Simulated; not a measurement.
# NbF3K, r2SCAN: a self-consistent calculation at fixed positions

Program: an electronic-structure code (development build), plane waves with its own PAW datasets. The cell is a known structure type with other elements put in, at an estimated volume. It was generated, and needn't be a real material.

## Input

Lengths are in Å, energies in eV and positions fractional. Keys for the starting density, mixing and convergence are left out.

```yaml
crystal:
  lattice:
    - [4.21367898, 0.0, 0.0]
    - [0.0, 4.21367898, 0.0]
    - [0.0, 0.0, 4.21367898]
  atoms:
    - { symbol: Nb, position: [0.5, 0.5, 0.5] }
    - { symbol: F, position: [0.5, 0.5, 0.0] }
    - { symbol: F, position: [0.0, 0.5, 0.5] }
    - { symbol: F, position: [0.5, 0.0, 0.5] }
    - { symbol: K, position: [0.0, 0.0, 0.0] }
kpoints:
  mp_grid: { grid: [4, 4, 4], shift: [0.0, 0.0, 0.0] }
magnetization:
  spin_polarized: false
scf:
  occupations: { method: fermi_dirac, width: 0.0237 }
  lower_state_search: "off"
hamiltonian:
  pseudopotentials: { kind: paw }
  xc: r2scan
basis:
  ecutwfc: 500
```

## Result

- Free energy: -8537.9539 eV per cell, -1707.5908 eV per atom (its zero depends on the PAW datasets)
- Energy extrapolated to zero smearing: -8537.9412 eV per cell
- Valence electrons: 43
- k-points at the start of the run: 10
- Spin: not polarised

Electrons near each atom are the smooth valence density's integral over a sphere (radii in Å: Nb 1.40, F 0.96, K 1.40). The spheres may overlap, only waves up to 11 Å⁻¹ are summed, and the values aren't ionic charges.

| Atom | Electrons |
|---|---|
| Nb 1 | 11.66 |
| F 2 | 6.78 |
| F 3 | 6.78 |
| F 4 | 6.78 |
| K 5 | 7.82 |

Long-wave Fourier components of the smooth valence density, as its integral over the cell times exp(-iG·r), in electrons:

| h k l | d, Å | Re | Im |
|---|---|---|---|
| 0 0 1 | 4.214 | -8.94 | 0.00 |
| 0 1 0 | 4.214 | -8.94 | 0.00 |
| 1 0 0 | 4.214 | -8.94 | 0.00 |
| 0 1 1 | 2.979 | 6.36 | 0.00 |
| 0 1 -1 | 2.979 | 6.36 | 0.00 |
| 1 0 1 | 2.979 | 6.36 | 0.00 |
| 1 0 -1 | 2.979 | 6.36 | 0.00 |
| 1 1 0 | 2.979 | 6.36 | 0.00 |
| 1 -1 0 | 2.979 | 6.36 | 0.00 |
| 1 1 1 | 2.433 | 13.1 | 0.00 |
| 1 1 -1 | 2.433 | 13.1 | 0.00 |
| 1 -1 1 | 2.433 | 13.1 | 0.00 |
| 1 -1 -1 | 2.433 | 13.1 | 0.00 |
| 0 0 2 | 2.107 | 20.0 | 0.00 |

This state isn't known to be the ground state.
